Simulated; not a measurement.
# CdCl2, PBE0 with spin-orbit coupling: a self-consistent calculation at fixed positions

Program: an electronic-structure code (development build), plane waves with its own PAW datasets. The cell is a known structure type with other elements put in, at an estimated volume. It was generated, and needn't be a real material.

## Input

Lengths are in Å, energies in eV and positions fractional. Keys for the starting density, mixing and convergence are left out.

```yaml
crystal:
  lattice:
    - [0.0, 3.213661, 3.213661]
    - [3.213661, 0.0, 3.213661]
    - [3.213661, 3.213661, 0.0]
  atoms:
    - { symbol: Cd, position: [0.0, 0.0, 0.0] }
    - { symbol: Cl, position: [0.25, 0.25, 0.25] }
    - { symbol: Cl, position: [0.75, 0.75, 0.75] }
kpoints:
  mp_grid: { grid: [3, 3, 3], shift: [0, 0, 0] }
magnetization:
  noncollinear: true
  spin_orbit: true
scf:
  occupations: { method: fermi_dirac, width: 0.0414 }
hamiltonian:
  pseudopotentials: { kind: paw_fr }
  xc: pbe0
basis:
  ecutwfc: 420
```

## Result

The hybrid ran on the mesh above. Its free energy and density were then corrected to a 5×5×5 mesh, by adding the change that a PBE run showed between the two meshes.

- Free energy: -10420.0222 eV per cell, -3473.3407 eV per atom (its zero depends on the PAW datasets)
- Valence electrons: 34
- k-points at the start of the run: 4
- Spin: spinor wavefunctions, with every site's spin moment under 0.01 μB

Electrons near each atom are the smooth valence density's integral over a sphere (radii in Å: Cd 1.40, Cl 1.28). The spheres may overlap, only waves up to 11 Å⁻¹ are summed, and the values aren't ionic charges.

| Atom | Electrons |
|---|---|
| Cd 1 | 18.41 |
| Cl 2 | 6.26 |
| Cl 3 | 6.26 |

Long-wave Fourier components of the smooth valence density, as its integral over the cell times exp(-iG·r), in electrons:

| h k l | d, Å | Re | Im |
|---|---|---|---|
| 0 0 1 | 3.711 | 15.1 | 0.00 |
| 0 1 0 | 3.711 | 15.1 | 0.00 |
| 1 0 0 | 3.711 | 15.1 | 0.00 |
| 1 1 1 | 3.711 | 15.1 | 0.00 |
| 0 1 1 | 3.214 | 6.22 | 0.00 |
| 1 0 1 | 3.214 | 6.22 | 0.00 |
| 1 1 0 | 3.214 | 6.22 | 0.00 |
| 1 2 1 | 2.272 | 14.9 | 0.00 |
| 2 1 1 | 2.272 | 14.9 | 0.00 |
| 0 1 -1 | 2.272 | 14.9 | 0.00 |
| 1 0 -1 | 2.272 | 14.9 | 0.00 |
| 1 1 2 | 2.272 | 14.9 | 0.00 |
| 1 -1 0 | 2.272 | 14.9 | 0.00 |
| 0 1 2 | 1.938 | 8.96 | 0.00 |

This state isn't known to be the ground state.
